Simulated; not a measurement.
# Ce2Te2, r2SCAN: a self-consistent calculation at fixed positions

Program: an electronic-structure code (development build), plane waves with its own PAW datasets. The cell matches entry 9008617 of the Crystallography Open Database, at 1.009 times its volume per atom.

## Input

Lengths are in Å, energies in eV and positions fractional. Keys for the starting density, mixing and convergence are left out.

```yaml
crystal:
  lattice:
    - [3.18279719, 3.18279719, 6.36559438]
    - [6.36559438, 3.18279719, 3.18279719]
    - [3.18279719, 6.36559438, 3.18279719]
  atoms:
    - { symbol: Ce, position: [0.0, 0.0, 0.0] }
    - { symbol: Ce, position: [0.5, 0.5, 0.5] }
    - { symbol: Te, position: [0.25, 0.25, 0.25] }
    - { symbol: Te, position: [0.75, 0.75, 0.75] }
kpoints:
  mp_grid: { grid: [5, 5, 5], shift: [0.5, 0.5, 0.5] }
magnetization:
  spin_polarized: true
scf:
  occupations: { method: cold, width: 0.0457 }
hamiltonian:
  pseudopotentials: { kind: paw }
  xc: r2scan
basis:
  ecutwfc: 500
```

## Result

- Free energy: -27175.9073 eV per cell, -6793.9768 eV per atom (its zero depends on the PAW datasets)
- Energy extrapolated to zero smearing: -27175.9070 eV per cell
- Valence electrons: 56
- k-points at the start of the run: 63 (the crystal's symmetry wasn't imposed)
- Spin: collinear
- Total spin moment of the cell: about 0.0 μB

Electrons near each atom are the smooth valence density's integral over a sphere (radii in Å: Ce 1.40, Te 1.40). The spheres may overlap, only waves up to 11 Å⁻¹ are summed, and the values aren't ionic charges. The spin moments are the program's own, from other spheres that don't overlap.

| Atom | Electrons | Spin moment, μB |
|---|---|---|
| Ce 1 | 9.33 | 1.12 |
| Ce 2 | 9.33 | -1.12 |
| Te 3 | 14.31 | 0.00 |
| Te 4 | 14.31 | 0.00 |

Long-wave Fourier components of the smooth valence density, as its integral over the cell times exp(-iG·r), in electrons:

| h k l | d, Å | Re | Im |
|---|---|---|---|
| 1 1 0 | 3.675 | -9.85 | 0.00 |
| 0 1 1 | 3.675 | -9.85 | 0.00 |
| 1 0 1 | 3.675 | -9.85 | 0.00 |
| 2 2 2 | 3.675 | -9.85 | 0.00 |
| 2 1 1 | 3.183 | 29.8 | 0.00 |
| 1 2 1 | 3.183 | 29.8 | 0.00 |
| 1 1 2 | 3.183 | 29.8 | 0.00 |
| 1 0 -1 | 2.251 | 18.8 | 0.00 |
| 0 1 -1 | 2.251 | 18.8 | 0.00 |
| 1 -1 0 | 2.251 | 18.8 | 0.00 |
| 3 3 2 | 2.251 | 18.8 | 0.00 |
| 3 2 3 | 2.251 | 18.8 | 0.00 |
| 2 3 3 | 2.251 | 18.8 | 0.00 |
| 2 0 0 | 1.919 | -8.52 | 0.00 |

This state isn't known to be the ground state. An open f shell has many self-consistent states, and a run often ends in a higher one.
